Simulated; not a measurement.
# Co10Dy2, PBE +U: a self-consistent calculation at fixed positions

Program: an electronic-structure code (development build), plane waves with its own PAW datasets. The cell matches entry 2311044 of the Crystallography Open Database, at 0.973 times its volume per atom.

## Input

Lengths are in Å, energies in eV and positions fractional. Keys for the starting density, mixing and convergence are left out.

```yaml
crystal:
  lattice:
    - [2.44044118, 4.22696699, 0.0]
    - [7.32132354, -4.22696699, 0.0]
    - [0.0, 0.0, 3.95147358]
  atoms:
    - { symbol: Co, position: [0.0, 0.3333, 0.0], spin: 3.0 }
    - { symbol: Co, position: [0.5, 0.8333, 0.0], spin: 3.0 }
    - { symbol: Co, position: [0.49995, 0.16665, 0.0], spin: 3.0 }
    - { symbol: Co, position: [0.99995, 0.66665, 0.0], spin: 3.0 }
    - { symbol: Co, position: [0.25, 0.25, 0.5], spin: 3.0 }
    - { symbol: Co, position: [0.75, 0.75, 0.5], spin: 3.0 }
    - { symbol: Co, position: [0.0, 0.5, 0.5], spin: 3.0 }
    - { symbol: Co, position: [0.5, 0.0, 0.5], spin: 3.0 }
    - { symbol: Co, position: [0.25, 0.75, 0.5], spin: 3.0 }
    - { symbol: Co, position: [0.75, 0.25, 0.5], spin: 3.0 }
    - { symbol: Dy, position: [0.0, 0.0, 0.0], spin: 5.0 }
    - { symbol: Dy, position: [0.5, 0.5, 0.0], spin: 5.0 }
kpoints:
  mp_grid: { grid: [4, 2, 5], shift: [0.0, 0.5, 0.5] }
magnetization:
  spin_polarized: true
scf:
  occupations: { method: gaussian, width: 0.2523 }
  lower_state_search: full
hamiltonian:
  pseudopotentials: { kind: paw }
  xc: pbe
  hubbard:
    projectors: all-electron-ortho-atomic
    sites:
      - { species: Co, l: d, u_eff: 3.97 }
      - { species: Dy, l: f, u_eff: 5.93 }
basis:
  ecutwfc: 420
```

## Result

- Free energy: -72448.4401 eV per cell, -6037.3700 eV per atom (its zero depends on the PAW datasets)
- Energy extrapolated to zero smearing: -72448.3544 eV per cell
- Valence electrons: 210
- k-points at the start of the run: 20 (the crystal's symmetry wasn't imposed)
- Spin: collinear

Electrons near each atom are the smooth valence density's integral over a sphere (radii in Å: Co 1.39, Dy 1.40). The spheres may overlap, only waves up to 11 Å⁻¹ are summed, and the values aren't ionic charges. The spin moments are the program's own, from other spheres that don't overlap.

| Atom | Electrons | Spin moment, μB |
|---|---|---|
| Co 1 | 16.98 | 1.78 |
| Co 2 | 16.98 | 1.78 |
| Co 3 | 16.98 | 1.78 |
| Co 4 | 16.98 | 1.78 |
| Co 5 | 16.97 | 1.80 |
| Co 6 | 16.97 | 1.80 |
| Co 7 | 16.97 | 1.82 |
| Co 8 | 16.97 | 1.82 |
| Co 9 | 16.98 | 1.82 |
| Co 10 | 16.98 | 1.82 |
| Dy 11 | 17.88 | -5.27 |
| Dy 12 | 17.88 | -5.27 |

Long-wave Fourier components of the smooth valence density, as its integral over the cell times exp(-iG·r), in electrons:

| h k l | d, Å | Re | Im |
|---|---|---|---|
| 1 1 0 | 4.227 | -27.3 | -0.01 |
| 0 2 0 | 4.227 | -27.2 | -0.01 |
| 1 -1 0 | 4.227 | -27.2 | 0.00 |
| 0 0 1 | 3.951 | 1.49 | 0.00 |
| 1 1 1 | 2.887 | 24.2 | -0.01 |
| 1 1 -1 | 2.887 | 24.3 | -0.01 |
| 0 2 1 | 2.887 | 24.3 | -0.01 |
| 0 2 -1 | 2.887 | 24.3 | -0.01 |
| 1 -1 1 | 2.887 | 24.3 | 0.00 |
| 1 -1 -1 | 2.887 | 24.4 | 0.00 |
| 1 3 0 | 2.440 | 43.3 | 0.03 |
| 2 0 0 | 2.440 | 43.2 | 0.01 |
| 1 -3 0 | 2.440 | 43.3 | -0.01 |
| 2 2 0 | 2.114 | 58.1 | -0.01 |

A later search on this cell and these settings reached a lower state, so the state above isn't the ground state. An open f shell has many self-consistent states, and a run often ends in a higher one.
